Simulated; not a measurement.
# O4TbBi2Te, PBE: a self-consistent calculation at fixed positions

Program: an electronic-structure code (development build), plane waves with its own PAW datasets. The cell is a known structure type with other elements put in, then strained and with its atoms displaced. It was generated, and needn't be a real material.

## Input

Lengths are in Å, energies in eV and positions fractional. Keys for the starting density, mixing and convergence are left out.

```yaml
crystal:
  lattice:
    - [3.698232, -0.022476, 0.010734]
    - [-0.022476, 3.724006, 0.0312]
    - [0.026257, 0.076321, 9.131782]
  atoms:
    - { symbol: O, position: [0.504649, 0.001499, 0.840481] }
    - { symbol: O, position: [0.060621, 0.50516, 0.867248] }
    - { symbol: O, position: [0.501266, 0.987842, 0.150328] }
    - { symbol: O, position: [0.008185, 0.5294, 0.131115] }
    - { symbol: Tb, position: [0.975246, 0.008448, 0.993411] }
    - { symbol: Bi, position: [0.533275, 0.502218, 0.730482] }
    - { symbol: Bi, position: [0.486956, 0.530005, 0.252833] }
    - { symbol: Te, position: [0.966224, 0.986651, 0.492653] }
kpoints:
  mp_grid: { grid: [5, 5, 2], shift: [0.5, 0.5, 0.0] }
magnetization:
  spin_polarized: false
scf:
  occupations: { method: fermi_dirac }
  lower_state_search: "off"
hamiltonian:
  pseudopotentials: { kind: paw }
  xc: pbe
basis:
  ecutwfc: 420
```

## Result

- Free energy: -43982.3813 eV per cell, -5497.7977 eV per atom (its zero depends on the PAW datasets)
- Energy extrapolated to zero smearing: -43982.0467 eV per cell
- Valence electrons: 89
- k-points at the start of the run: 26
- Spin: not polarised

Electrons near each atom are the smooth valence density's integral over a sphere (radii in Å: O 0.95, Tb 1.40, Bi 1.40, Te 1.40). The spheres may overlap, only waves up to 11 Å⁻¹ are summed, and the values aren't ionic charges.

| Atom | Electrons |
|---|---|
| O 1 | 5.79 |
| O 2 | 5.76 |
| O 3 | 5.85 |
| O 4 | 5.79 |
| Tb 5 | 17.23 |
| Bi 6 | 12.95 |
| Bi 7 | 13.15 |
| Te 8 | 14.09 |

Long-wave Fourier components of the smooth valence density, as its integral over the cell times exp(-iG·r), in electrons:

| h k l | d, Å | Re | Im |
|---|---|---|---|
| 0 0 1 | 9.131 | 15.3 | 0.17 |
| 0 0 2 | 4.565 | 0.88 | -0.10 |
| 0 1 0 | 3.723 | 5.73 | 3.53 |
| 1 0 0 | 3.698 | 5.01 | 3.67 |
| 0 1 1 | 3.468 | 5.16 | -0.65 |
| 1 0 1 | 3.435 | 3.15 | -1.82 |
| 0 1 -1 | 3.428 | 0.23 | -0.74 |
| 1 0 -1 | 3.421 | 6.09 | -1.66 |
| 0 0 3 | 3.044 | -10.4 | -0.17 |
| 0 1 2 | 2.909 | 33.7 | 1.60 |
| 1 0 2 | 2.882 | 38.5 | 5.92 |
| 1 0 -2 | 2.865 | 35.4 | -0.28 |
| 0 1 -2 | 2.862 | 31.2 | -4.50 |
| 1 -1 0 | 2.640 | 15.4 | 5.00 |

This state isn't known to be the ground state.
